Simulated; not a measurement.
# Dy2Ge6, PBE: a self-consistent calculation at fixed positions

Program: an electronic-structure code (development build), plane waves with its own PAW datasets. The cell is strained, with displaced atoms. It was generated, and needn't be a real material.

## Input

Lengths are in Å, energies in eV and positions fractional. Keys for the starting density, mixing and convergence are left out.

```yaml
crystal:
  lattice:
    - [4.092739, 0.056326, 0.103914]
    - [1.902, -10.388848, 0.375782]
    - [-0.100751, 0.122497, -3.878188]
  atoms:
    - { symbol: Dy, position: [0.404491, 0.177576, 0.749431] }
    - { symbol: Dy, position: [0.656202, 0.846989, 0.24744] }
    - { symbol: Ge, position: [0.974122, 0.938412, 0.754883] }
    - { symbol: Ge, position: [0.967171, 0.071532, 0.192835] }
    - { symbol: Ge, position: [0.816475, 0.390976, 0.738064] }
    - { symbol: Ge, position: [0.19999, 0.612855, 0.22357] }
    - { symbol: Ge, position: [0.695294, 0.608476, 0.796247] }
    - { symbol: Ge, position: [0.305771, 0.378742, 0.281028] }
kpoints:
  mp_grid: { grid: [5, 2, 5], shift: [0.5, 0.5, 0.5] }
magnetization:
  spin_polarized: false
scf:
  occupations: { method: fermi_dirac }
  lower_state_search: "off"
hamiltonian:
  pseudopotentials: { kind: paw }
  xc: pbe
basis:
  ecutwfc: 420
```

## Result

- Free energy: -46974.7504 eV per cell, -5871.8438 eV per atom (its zero depends on the PAW datasets)
- Energy extrapolated to zero smearing: -46974.0053 eV per cell
- Valence electrons: 124
- k-points at the start of the run: 25
- Spin: not polarised

Electrons near each atom are the smooth valence density's integral over a sphere (radii in Å: Dy 1.40, Ge 1.40). The spheres may overlap, only waves up to 11 Å⁻¹ are summed, and the values aren't ionic charges.

| Atom | Electrons |
|---|---|
| Dy 1 | 17.99 |
| Dy 2 | 18.03 |
| Ge 3 | 13.43 |
| Ge 4 | 13.32 |
| Ge 5 | 13.04 |
| Ge 6 | 12.93 |
| Ge 7 | 13.07 |
| Ge 8 | 13.01 |

Long-wave Fourier components of the smooth valence density, as its integral over the cell times exp(-iG·r), in electrons:

| h k l | d, Å | Re | Im |
|---|---|---|---|
| 0 1 0 | 10.398 | 3.05 | -2.83 |
| 0 2 0 | 5.199 | 7.47 | 1.63 |
| 1 0 0 | 4.034 | 1.55 | 7.79 |
| 1 1 0 | 3.988 | -8.73 | 10.2 |
| 0 0 1 | 3.869 | 6.40 | 0.58 |
| 0 1 -1 | 3.704 | -14.0 | 5.42 |
| 1 -1 0 | 3.568 | 26.1 | 3.23 |
| 0 1 1 | 3.553 | 17.9 | 2.01 |
| 1 2 0 | 3.475 | 7.51 | 7.27 |
| 0 3 0 | 3.466 | 1.43 | 6.85 |
| 0 2 -1 | 3.203 | -5.03 | -9.24 |
| 0 2 1 | 3.013 | 10.5 | -9.38 |
| 1 -2 0 | 2.960 | 36.5 | 3.26 |
| 1 3 0 | 2.872 | 21.8 | -10.1 |

This state isn't known to be the ground state.
